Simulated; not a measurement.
# Cs2PtH6, revPBE: a self-consistent calculation at fixed positions

Program: an electronic-structure code (development build), plane waves with its own PAW datasets. The cell is a known structure type with other elements put in, at an estimated volume. It was generated, and needn't be a real material.

## Input

Lengths are in Å, energies in eV and positions fractional. Keys for the starting density, mixing and convergence are left out.

```yaml
crystal:
  lattice:
    - [0.0, 4.055193, 4.055193]
    - [4.055193, 0.0, 4.055193]
    - [4.055193, 4.055193, 0.0]
  atoms:
    - { symbol: Cs, position: [0.25, 0.25, 0.25] }
    - { symbol: Cs, position: [0.75, 0.75, 0.75] }
    - { symbol: Pt, position: [0.0, 0.0, 0.0] }
    - { symbol: H, position: [0.76, 0.24, 0.24] }
    - { symbol: H, position: [0.24, 0.76, 0.24] }
    - { symbol: H, position: [0.24, 0.76, 0.76] }
    - { symbol: H, position: [0.76, 0.24, 0.76] }
    - { symbol: H, position: [0.24, 0.24, 0.76] }
    - { symbol: H, position: [0.76, 0.76, 0.24] }
kpoints:
  mp_grid: { grid: [4, 4, 4], shift: [0.0, 0.0, 0.0] }
magnetization:
  spin_polarized: false
scf:
  occupations: { method: fermi_dirac, width: 0.1462 }
  lower_state_search: "off"
hamiltonian:
  pseudopotentials: { kind: paw }
  xc: revpbe
basis:
  ecutwfc: 420
```

## Result

- Free energy: -23982.9472 eV per cell, -2664.7719 eV per atom (its zero depends on the PAW datasets)
- Energy extrapolated to zero smearing: -23982.9463 eV per cell
- Valence electrons: 42
- k-points at the start of the run: 8
- Spin: not polarised

Electrons near each atom are the smooth valence density's integral over a sphere (radii in Å: Cs 1.40, Pt 1.40, H 0.66). The spheres may overlap, only waves up to 11 Å⁻¹ are summed, and the values aren't ionic charges.

| Atom | Electrons |
|---|---|
| Cs 1 | 6.76 |
| Cs 2 | 6.76 |
| Pt 3 | 16.82 |
| H 4 | 0.60 |
| H 5 | 0.60 |
| H 6 | 0.60 |
| H 7 | 0.60 |
| H 8 | 0.60 |
| H 9 | 0.60 |

Long-wave Fourier components of the smooth valence density, as its integral over the cell times exp(-iG·r), in electrons:

| h k l | d, Å | Re | Im |
|---|---|---|---|
| 0 0 1 | 4.683 | 14.8 | 0.00 |
| 0 1 0 | 4.683 | 14.8 | 0.00 |
| 1 0 0 | 4.683 | 14.8 | 0.00 |
| 1 1 1 | 4.683 | 14.8 | 0.00 |
| 0 1 1 | 4.055 | 5.50 | 0.00 |
| 1 0 1 | 4.055 | 5.50 | 0.00 |
| 1 1 0 | 4.055 | 5.50 | 0.00 |
| 0 1 -1 | 2.868 | 14.4 | 0.00 |
| 1 0 -1 | 2.868 | 14.4 | 0.00 |
| 1 1 2 | 2.868 | 14.4 | 0.00 |
| 1 2 1 | 2.868 | 14.4 | 0.00 |
| 1 -1 0 | 2.868 | 14.4 | 0.00 |
| 2 1 1 | 2.868 | 14.4 | 0.00 |
| 0 1 2 | 2.445 | 8.39 | 0.00 |

This state isn't known to be the ground state.
